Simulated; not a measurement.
# P4In4Ca2Zn2Sn2, a composed functional: a self-consistent calculation at fixed positions

Program: an electronic-structure code (development build), plane waves with its own PAW datasets. The cell is a stack of two films. It was generated, and needn't be a real material.

## Input

Lengths are in Å, energies in eV and positions fractional. Keys for the starting density, mixing and convergence are left out.

```yaml
crystal:
  lattice:
    - [4.164156, -0.043687, -0.113827]
    - [-2.119912, 3.746832, -0.022508]
    - [-0.541612, -0.436364, 20.138519]
  atoms:
    - { symbol: P, position: [0.084756, 0.497086, 0.044] }
    - { symbol: P, position: [0.744531, 0.904502, 0.16074] }
    - { symbol: P, position: [0.297707, 0.082686, 0.287424] }
    - { symbol: P, position: [0.975869, 0.515574, 0.451304] }
    - { symbol: In, position: [0.438994, 0.240959, 0.110277] }
    - { symbol: In, position: [0.0487, 0.481607, 0.236443] }
    - { symbol: In, position: [0.786474, 0.770351, 0.382164] }
    - { symbol: In, position: [0.366745, 0.111071, 0.52454] }
    - { symbol: Ca, position: [0.887463, 0.974173, 0.752424] }
    - { symbol: Ca, position: [0.945022, 0.017718, 0.95082] }
    - { symbol: Zn, position: [0.209588, 0.624224, 0.658716] }
    - { symbol: Zn, position: [0.569275, 0.268096, 0.86253] }
    - { symbol: Sn, position: [0.271834, 0.666681, 0.829833] }
    - { symbol: Sn, position: [0.594948, 0.403755, 0.624767] }
kpoints:
  mp_grid: { grid: [5, 5, 1], shift: [0.5, 0.0, 0.5] }
magnetization:
  spin_polarized: false
scf:
  occupations: { method: fermi_dirac, width: 0.0839 }
  lower_state_search: "off"
hamiltonian:
  pseudopotentials: { kind: paw }
  xc: { exchange: rpw86, correlation: pbe }
basis:
  ecutwfc: 420
```

## Result

- Free energy: -48169.3154 eV per cell, -3440.6654 eV per atom (its zero depends on the PAW datasets)
- Energy extrapolated to zero smearing: -48169.2362 eV per cell
- Valence electrons: 144
- k-points at the start of the run: 13
- Spin: not polarised

Electrons near each atom are the smooth valence density's integral over a sphere (radii in Å: P 1.39, In 1.40, Ca 1.40, Zn 1.40, Sn 1.40). The spheres may overlap, only waves up to 11 Å⁻¹ are summed, and the values aren't ionic charges.

| Atom | Electrons |
|---|---|
| P 1 | 4.44 |
| P 2 | 4.50 |
| P 3 | 4.46 |
| P 4 | 4.73 |
| In 5 | 11.54 |
| In 6 | 11.55 |
| In 7 | 11.63 |
| In 8 | 11.70 |
| Ca 9 | 8.63 |
| Ca 10 | 8.53 |
| Zn 11 | 11.66 |
| Zn 12 | 11.64 |
| Sn 13 | 12.66 |
| Sn 14 | 12.81 |

Long-wave Fourier components of the smooth valence density, as its integral over the cell times exp(-iG·r), in electrons:

| h k l | d, Å | Re | Im |
|---|---|---|---|
| 0 0 1 | 20.102 | -2.00 | 14.3 |
| 0 0 2 | 10.051 | -10.8 | -2.96 |
| 0 0 3 | 6.701 | -10.1 | 7.04 |
| 0 0 4 | 5.026 | -21.4 | -3.30 |
| 0 0 5 | 4.020 | 2.58 | -18.0 |
| 0 1 0 | 3.722 | -8.68 | -5.96 |
| 0 1 -1 | 3.689 | 7.80 | -7.79 |
| 1 -1 0 | 3.666 | -3.33 | -14.8 |
| 0 1 1 | 3.631 | 2.64 | -10.9 |
| 1 -1 -1 | 3.623 | -0.04 | 16.3 |
| 1 0 0 | 3.596 | -3.91 | -7.43 |
| 1 -1 1 | 3.589 | -3.54 | 4.44 |
| 1 0 -1 | 3.583 | -2.99 | 9.15 |
| 0 1 -2 | 3.541 | 26.0 | -23.3 |

This state isn't known to be the ground state.
